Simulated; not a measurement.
# Na2O8V2Ca2, r2SCAN: a self-consistent calculation at fixed positions

Program: an electronic-structure code (development build), plane waves with its own PAW datasets. The cell is strained, with displaced atoms. It was generated, and needn't be a real material.

## Input

Lengths are in Å, energies in eV and positions fractional. Keys for the starting density, mixing and convergence are left out.

```yaml
crystal:
  lattice:
    - [2.88915743, 4.62783533, -0.0421435]
    - [3.12722289, -4.77857153, 0.10028019]
    - [-0.07067676, 0.10963008, -7.13132651]
  atoms:
    - { symbol: Na, position: [0.49665466, 0.49509241, 0.00366535] }
    - { symbol: Na, position: [0.49596805, 0.50842718, 0.49974385] }
    - { symbol: O, position: [0.24496083, 0.74840455, 0.43684158] }
    - { symbol: O, position: [0.77352984, 0.2609102, 0.9443597] }
    - { symbol: O, position: [0.74868356, 0.25894635, 0.55092425] }
    - { symbol: O, position: [0.25548523, 0.75109343, 0.06313688] }
    - { symbol: O, position: [0.70131514, 0.82051744, 0.74551787] }
    - { symbol: O, position: [0.27437661, 0.16775022, 0.24899466] }
    - { symbol: O, position: [0.81605523, 0.71243316, 0.24586781] }
    - { symbol: O, position: [0.1792596, 0.29815122, 0.74871474] }
    - { symbol: V, position: [0.85932645, 0.15434735, 0.75580753] }
    - { symbol: V, position: [0.16403239, 0.85638536, 0.25013782] }
    - { symbol: Ca, position: [0.15862849, 0.81983768, 0.74736908] }
    - { symbol: Ca, position: [0.84123188, 0.17815935, 0.24960457] }
kpoints:
  mp_grid: { grid: [4, 4, 3], shift: [0.0, 0.0, 0.0] }
magnetization:
  spin_polarized: false
scf:
  occupations: { method: fermi_dirac }
  lower_state_search: "off"
hamiltonian:
  pseudopotentials: { kind: paw }
  xc: r2scan
basis:
  ecutwfc: 500
```

## Result

- Free energy: -17019.3027 eV per cell, -1215.6645 eV per atom (its zero depends on the PAW datasets)
- Energy extrapolated to zero smearing: -17019.3027 eV per cell
- Valence electrons: 112
- k-points at the start of the run: 26
- Spin: not polarised

Electrons near each atom are the smooth valence density's integral over a sphere (radii in Å: Na 1.40, O 0.95, V 1.40, Ca 1.40). The spheres may overlap, only waves up to 11 Å⁻¹ are summed, and the values aren't ionic charges.

| Atom | Electrons |
|---|---|
| Na 1 | 8.33 |
| Na 2 | 8.36 |
| O 3 | 5.83 |
| O 4 | 5.86 |
| O 5 | 5.69 |
| O 6 | 5.85 |
| O 7 | 5.72 |
| O 8 | 5.84 |
| O 9 | 5.72 |
| O 10 | 5.85 |
| V 11 | 15.54 |
| V 12 | 16.02 |
| Ca 13 | 8.35 |
| Ca 14 | 8.43 |

Long-wave Fourier components of the smooth valence density, as its integral over the cell times exp(-iG·r), in electrons:

| h k l | d, Å | Re | Im |
|---|---|---|---|
| 0 0 1 | 7.128 | 0.12 | -0.96 |
| 0 1 0 | 5.181 | 5.02 | 0.17 |
| 1 0 0 | 4.952 | 7.52 | -1.28 |
| 1 -1 0 | 4.697 | -4.11 | 1.68 |
| 0 1 -1 | 4.257 | -11.6 | 0.41 |
| 0 1 1 | 4.128 | 11.7 | -2.25 |
| 1 0 1 | 4.068 | -11.8 | 1.17 |
| 1 0 -1 | 4.066 | 13.2 | -0.64 |
| 1 -1 1 | 3.977 | -20.2 | 1.00 |
| 1 -1 -1 | 3.869 | 20.1 | 0.08 |
| 0 0 2 | 3.564 | -21.5 | -0.36 |
| 1 1 0 | 3.005 | 41.1 | -3.55 |
| 0 1 -2 | 2.982 | -31.2 | -0.89 |
| 1 0 2 | 2.893 | -29.9 | 2.32 |

This state isn't known to be the ground state.
